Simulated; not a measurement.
# CoNa7Cl8, r2SCAN +U: a self-consistent calculation at fixed positions

Program: an electronic-structure code (development build), plane waves with its own PAW datasets. The cell is a crystal's, with a point defect. It was generated, and needn't be a real material.

## Input

Lengths are in Å, energies in eV and positions fractional. Keys for the starting density, mixing and convergence are left out.

```yaml
crystal:
  lattice:
    - [0.0, 5.65084506, 5.65084506]
    - [5.65084506, 0.0, 5.65084506]
    - [5.65084506, 5.65084506, 0.0]
  atoms:
    - { symbol: Co, position: [0.0, 0.0, 0.0], spin: 3.0 }
    - { symbol: Na, position: [0.0, 0.0, 0.5] }
    - { symbol: Na, position: [0.0, 0.5, 0.0] }
    - { symbol: Na, position: [0.0, 0.5, 0.5] }
    - { symbol: Na, position: [0.5, 0.0, 0.0] }
    - { symbol: Na, position: [0.5, 0.0, 0.5] }
    - { symbol: Na, position: [0.5, 0.5, 0.0] }
    - { symbol: Na, position: [0.5, 0.5, 0.5] }
    - { symbol: Cl, position: [0.25, 0.25, 0.25] }
    - { symbol: Cl, position: [0.256287053, 0.256287053, 0.743712947] }
    - { symbol: Cl, position: [0.256287053, 0.743712947, 0.256287053] }
    - { symbol: Cl, position: [0.256287053, 0.743712947, 0.743712947] }
    - { symbol: Cl, position: [0.743712947, 0.256287053, 0.256287053] }
    - { symbol: Cl, position: [0.743712947, 0.256287053, 0.743712947] }
    - { symbol: Cl, position: [0.743712947, 0.743712947, 0.256287053] }
    - { symbol: Cl, position: [0.75, 0.75, 0.75] }
kpoints:
  mp_grid: { grid: [3, 3, 3], shift: [0.0, 0.0, 0.0] }
magnetization:
  spin_polarized: true
scf:
  occupations: { method: fermi_dirac, width: 0.0145 }
hamiltonian:
  pseudopotentials: { kind: paw }
  xc: r2scan
  hubbard:
    projectors: all-electron-ortho-atomic
    sites: [{ species: Co, l: d, u_eff: 3.82 }]
basis:
  ecutwfc: 500
total_charge: 1
```

## Result

- Free energy: -24252.1063 eV per cell, -1515.7566 eV per atom (its zero depends on the PAW datasets)
- Energy extrapolated to zero smearing: -24252.1063 eV per cell
- Valence electrons: 135
- k-points at the start of the run: 14 (the crystal's symmetry wasn't imposed)
- Spin: collinear
- Total spin moment of the cell: about 3.0 μB

Electrons near each atom are the smooth valence density's integral over a sphere (radii in Å: Co 1.39, Na 1.40, Cl 1.28). The spheres may overlap, only waves up to 11 Å⁻¹ are summed, and the values aren't ionic charges. The spin moments are the program's own, from other spheres that don't overlap.

| Atom | Electrons | Spin moment, μB |
|---|---|---|
| Co 1 | 15.25 | 2.89 |
| Na 2 | 8.23 | 0.00 |
| Na 3 | 8.23 | 0.00 |
| Na 4 | 8.23 | 0.00 |
| Na 5 | 8.23 | 0.00 |
| Na 6 | 8.23 | 0.00 |
| Na 7 | 8.23 | 0.00 |
| Na 8 | 8.26 | 0.00 |
| Cl 9 | 6.24 | 0.00 |
| Cl 10 | 6.21 | 0.01 |
| Cl 11 | 6.21 | 0.01 |
| Cl 12 | 6.21 | 0.01 |
| Cl 13 | 6.21 | 0.01 |
| Cl 14 | 6.21 | 0.01 |
| Cl 15 | 6.21 | 0.01 |
| Cl 16 | 6.24 | 0.00 |

Eigenvalues of the Hubbard occupation matrices (spin up; spin down):

- Co 1 3d: 1.00 1.00 1.00 1.00 1.00; 0.01 0.06 0.06 1.00 1.00

Long-wave Fourier components of the smooth valence density, as its integral over the cell times exp(-iG·r), in electrons:

| h k l | d, Å | Re | Im |
|---|---|---|---|
| 0 1 0 | 6.525 | 5.81 | 0.00 |
| 1 0 0 | 6.525 | 5.80 | 0.00 |
| 0 0 1 | 6.525 | 5.80 | 0.00 |
| 1 1 1 | 6.525 | 5.80 | 0.00 |
| 0 1 1 | 5.651 | 6.89 | 0.00 |
| 1 0 1 | 5.651 | 6.89 | 0.00 |
| 1 1 0 | 5.651 | 6.89 | 0.00 |
| 0 1 -1 | 3.996 | 6.49 | 0.00 |
| 1 0 -1 | 3.996 | 6.48 | 0.00 |
| 1 1 2 | 3.996 | 6.48 | 0.00 |
| 1 2 1 | 3.996 | 6.49 | 0.00 |
| 1 -1 0 | 3.996 | 6.49 | 0.00 |
| 2 1 1 | 3.996 | 6.48 | 0.00 |
| 0 2 1 | 3.408 | 6.32 | 0.00 |

This state isn't known to be the ground state.
